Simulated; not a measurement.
# I, PBE: a self-consistent calculation at fixed positions

Program: an electronic-structure code (development build), plane waves with its own PAW datasets. The system is an isolated atom, molecule or cluster in a periodic box.

## Input

Lengths are in Å, energies in eV and positions fractional. Keys for the starting density, mixing and convergence are left out.

```yaml
crystal:
  lattice:
    - [9.898808, 0.0, 0.0]
    - [0.0, 9.898808, 0.0]
    - [0.0, 0.0, 9.898808]
  atoms:
    - { symbol: I, position: [0.5, 0.5, 0.5], spin: 1.0 }
kpoints:
  mp_grid: { grid: [1, 1, 1], shift: [0.0, 0.0, 0.0] }
magnetization:
  spin_polarized: true
scf:
  occupations: { method: gaussian, width: 0.1839 }
hamiltonian:
  pseudopotentials: { kind: paw }
  xc: pbe
basis:
  ecutwfc: 420
```

## Result

- Free energy: -7511.6983 eV per cell, -7511.6983 eV per atom (its zero depends on the PAW datasets)
- Energy extrapolated to zero smearing: -7511.6274 eV per cell
- Valence electrons: 17
- k-points at the start of the run: 1
- Spin: collinear
- Total spin moment of the cell: about 1.0 μB

Electrons near each atom are the smooth valence density's integral over a sphere (radii in Å: I 1.40). The spheres may overlap, only waves up to 11 Å⁻¹ are summed, and the values aren't ionic charges. The spin moments are the program's own, from other spheres that don't overlap.

| Atom | Electrons | Spin moment, μB |
|---|---|---|
| I 1 | 14.88 | 1.00 |

Long-wave Fourier components of the smooth valence density, as its integral over the cell times exp(-iG·r), in electrons:

| h k l | d, Å | Re | Im |
|---|---|---|---|
| 0 0 1 | 9.899 | -16.0 | 0.00 |
| 0 1 0 | 9.899 | -16.0 | 0.00 |
| 1 0 0 | 9.899 | -16.0 | 0.00 |
| 0 1 1 | 7.000 | 15.2 | 0.00 |
| 0 1 -1 | 7.000 | 15.2 | 0.00 |
| 1 0 1 | 7.000 | 15.2 | 0.00 |
| 1 0 -1 | 7.000 | 15.2 | 0.00 |
| 1 1 0 | 7.000 | 15.2 | 0.00 |
| 1 -1 0 | 7.000 | 15.2 | 0.00 |
| 1 1 1 | 5.715 | -14.4 | 0.00 |
| 1 1 -1 | 5.715 | -14.4 | 0.00 |
| 1 -1 1 | 5.715 | -14.4 | 0.00 |
| 1 -1 -1 | 5.715 | -14.4 | 0.00 |
| 0 0 2 | 4.949 | 13.7 | 0.00 |

This state isn't known to be the ground state.
